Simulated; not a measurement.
# Si4Re4La2, r2SCAN: a self-consistent calculation at fixed positions

Program: an electronic-structure code (development build), plane waves with its own PAW datasets. The cell is a slab in vacuum. It was generated, and needn't be a real material.

## Input

Lengths are in Å, energies in eV and positions fractional. Keys for the starting density, mixing and convergence are left out.

```yaml
crystal:
  lattice:
    - [4.223304, 0.0, 0.0]
    - [-2.101278, -10.89453, 0.0]
    - [0.0, 0.0, 20.72131465]
  atoms:
    - { symbol: Si, position: [0.885537, 0.312341, 0.44750364] }
    - { symbol: Si, position: [0.117743, 0.743669, 0.50611833] }
    - { symbol: Re, position: [0.548824, 0.621196, 0.5118359] }
    - { symbol: Re, position: [0.485019, 0.441787, 0.42227751] }
    - { symbol: Re, position: [0.041694, 0.584608, 0.41020563] }
    - { symbol: Re, position: [0.004073, 0.482883, 0.52743038] }
    - { symbol: La, position: [0.35922, 0.212929, 0.5556476] }
    - { symbol: La, position: [0.695271, 0.903212, 0.58979437] }
    - { symbol: Si, position: [0.780811, 0.093084, 0.4619755] }
    - { symbol: Si, position: [0.20368, 0.954532, 0.47722336] }
kpoints:
  mp_grid: { grid: [4, 2, 1], shift: [0.5, 0.5, 0.0] }
magnetization:
  spin_polarized: false
scf:
  occupations: { method: fermi_dirac }
  lower_state_search: "off"
hamiltonian:
  pseudopotentials: { kind: paw }
  xc: r2scan
efield:
  axis: 3
  dipole_correction: true
  amplitude: -0.228
basis:
  ecutwfc: 500
```

## Result

- Free energy: -58598.4493 eV per cell, -5859.8449 eV per atom (its zero depends on the PAW datasets)
- Energy extrapolated to zero smearing: -58598.2730 eV per cell
- Valence electrons: 98
- k-points at the start of the run: 4
- Spin: not polarised

Electrons near each atom are the smooth valence density's integral over a sphere (radii in Å: Si 1.40, Re 1.40, La 1.40). The spheres may overlap, only waves up to 11 Å⁻¹ are summed, and the values aren't ionic charges.

| Atom | Electrons |
|---|---|
| Si 1 | 3.50 |
| Si 2 | 3.58 |
| Re 3 | 13.65 |
| Re 4 | 13.54 |
| Re 5 | 13.43 |
| Re 6 | 13.55 |
| La 7 | 8.13 |
| La 8 | 8.14 |
| Si 9 | 3.18 |
| Si 10 | 3.18 |

Long-wave Fourier components of the smooth valence density, as its integral over the cell times exp(-iG·r), in electrons:

| h k l | d, Å | Re | Im |
|---|---|---|---|
| 0 0 1 | 20.721 | -89.2 | -4.41 |
| 0 1 0 | 10.895 | -34.6 | 5.64 |
| 0 0 2 | 10.361 | 66.4 | 6.94 |
| 0 1 1 | 9.643 | 31.8 | 8.53 |
| 0 1 -1 | 9.643 | 32.4 | -18.8 |
| 0 1 2 | 7.508 | -24.7 | -17.6 |
| 0 1 -2 | 7.508 | -25.7 | 25.3 |
| 0 0 3 | 6.907 | -38.0 | -6.11 |
| 0 1 3 | 5.833 | 15.4 | 17.9 |
| 0 1 -3 | 5.833 | 16.6 | -23.3 |
| 0 2 0 | 5.447 | 22.5 | -7.94 |
| 0 2 1 | 5.268 | -23.6 | 1.90 |
| 0 2 -1 | 5.268 | -16.6 | 14.2 |
| 0 0 4 | 5.180 | 12.7 | 1.69 |

This state isn't known to be the ground state.
